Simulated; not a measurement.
# Ca8O7, r2SCAN: a self-consistent calculation at fixed positions

Program: an electronic-structure code (development build), plane waves with its own PAW datasets. The cell is a crystal's, with a point defect. It was generated, and needn't be a real material.

## Input

Lengths are in Å, energies in eV and positions fractional. Keys for the starting density, mixing and convergence are left out.

```yaml
crystal:
  lattice:
    - [0.0, 4.80855113, 4.80855113]
    - [4.80855113, 0.0, 4.80855113]
    - [4.80855113, 4.80855113, 0.0]
  atoms:
    - { symbol: Ca, position: [0.0, 0.0, 0.0] }
    - { symbol: Ca, position: [0.0, 0.0, 0.5], spin: 0.1667 }
    - { symbol: Ca, position: [0.0, 0.5, 0.0], spin: 0.1667 }
    - { symbol: Ca, position: [0.0, 0.5, 0.5], spin: 0.1667 }
    - { symbol: Ca, position: [0.5, 0.0, 0.0], spin: 0.1667 }
    - { symbol: Ca, position: [0.5, 0.0, 0.5], spin: 0.1667 }
    - { symbol: Ca, position: [0.5, 0.5, 0.0], spin: 0.1667 }
    - { symbol: Ca, position: [0.5, 0.5, 0.5] }
    - { symbol: O, position: [0.25, 0.25, 0.25] }
    - { symbol: O, position: [0.25, 0.25, 0.75] }
    - { symbol: O, position: [0.25, 0.75, 0.25] }
    - { symbol: O, position: [0.25, 0.75, 0.75] }
    - { symbol: O, position: [0.75, 0.25, 0.25] }
    - { symbol: O, position: [0.75, 0.25, 0.75] }
    - { symbol: O, position: [0.75, 0.75, 0.25] }
kpoints:
  mp_grid: { grid: [3, 3, 3], shift: [0.0, 0.0, 0.0] }
magnetization:
  spin_polarized: true
scf:
  occupations: { method: fermi_dirac }
hamiltonian:
  pseudopotentials: { kind: paw }
  xc: r2scan
basis:
  ecutwfc: 500
total_charge: 1
```

## Result

- Free energy: -18589.5320 eV per cell, -1239.3021 eV per atom (its zero depends on the PAW datasets)
- Energy extrapolated to zero smearing: -18589.5317 eV per cell
- Valence electrons: 121
- k-points at the start of the run: 4
- Spin: collinear
- Total spin moment of the cell: about 1.0 μB

Electrons near each atom are the smooth valence density's integral over a sphere (radii in Å: Ca 1.40, O 0.95). The spheres may overlap, only waves up to 11 Å⁻¹ are summed, and the values aren't ionic charges. The spin moments are the program's own, from other spheres that don't overlap.

| Atom | Electrons | Spin moment, μB |
|---|---|---|
| Ca 1 | 8.61 | 0.00 |
| Ca 2 | 8.57 | 0.02 |
| Ca 3 | 8.57 | 0.02 |
| Ca 4 | 8.57 | 0.02 |
| Ca 5 | 8.57 | 0.02 |
| Ca 6 | 8.57 | 0.02 |
| Ca 7 | 8.57 | 0.02 |
| Ca 8 | 8.61 | 0.00 |
| O 9 | 5.67 | 0.02 |
| O 10 | 5.68 | 0.01 |
| O 11 | 5.68 | 0.01 |
| O 12 | 5.68 | 0.01 |
| O 13 | 5.68 | 0.01 |
| O 14 | 5.68 | 0.01 |
| O 15 | 5.68 | 0.01 |

Long-wave Fourier components of the smooth valence density, as its integral over the cell times exp(-iG·r), in electrons:

| h k l | d, Å | Re | Im |
|---|---|---|---|
| 0 0 1 | 5.552 | 0.00 | -5.77 |
| 0 1 0 | 5.552 | 0.00 | -5.77 |
| 1 0 0 | 5.552 | 0.00 | -5.77 |
| 1 1 1 | 5.552 | 0.00 | 5.77 |
| 0 1 1 | 4.809 | 5.69 | 0.00 |
| 1 0 1 | 4.809 | 5.69 | 0.00 |
| 1 1 0 | 4.809 | 5.69 | 0.00 |
| 1 2 1 | 3.400 | -4.91 | 0.00 |
| 2 1 1 | 3.400 | -4.91 | 0.00 |
| 0 1 -1 | 3.400 | -4.91 | 0.00 |
| 1 0 -1 | 3.400 | -4.91 | 0.00 |
| 1 1 2 | 3.400 | -4.91 | 0.00 |
| 1 -1 0 | 3.400 | -4.91 | 0.00 |
| 0 1 2 | 2.900 | 0.00 | 4.44 |

This state isn't known to be the ground state.
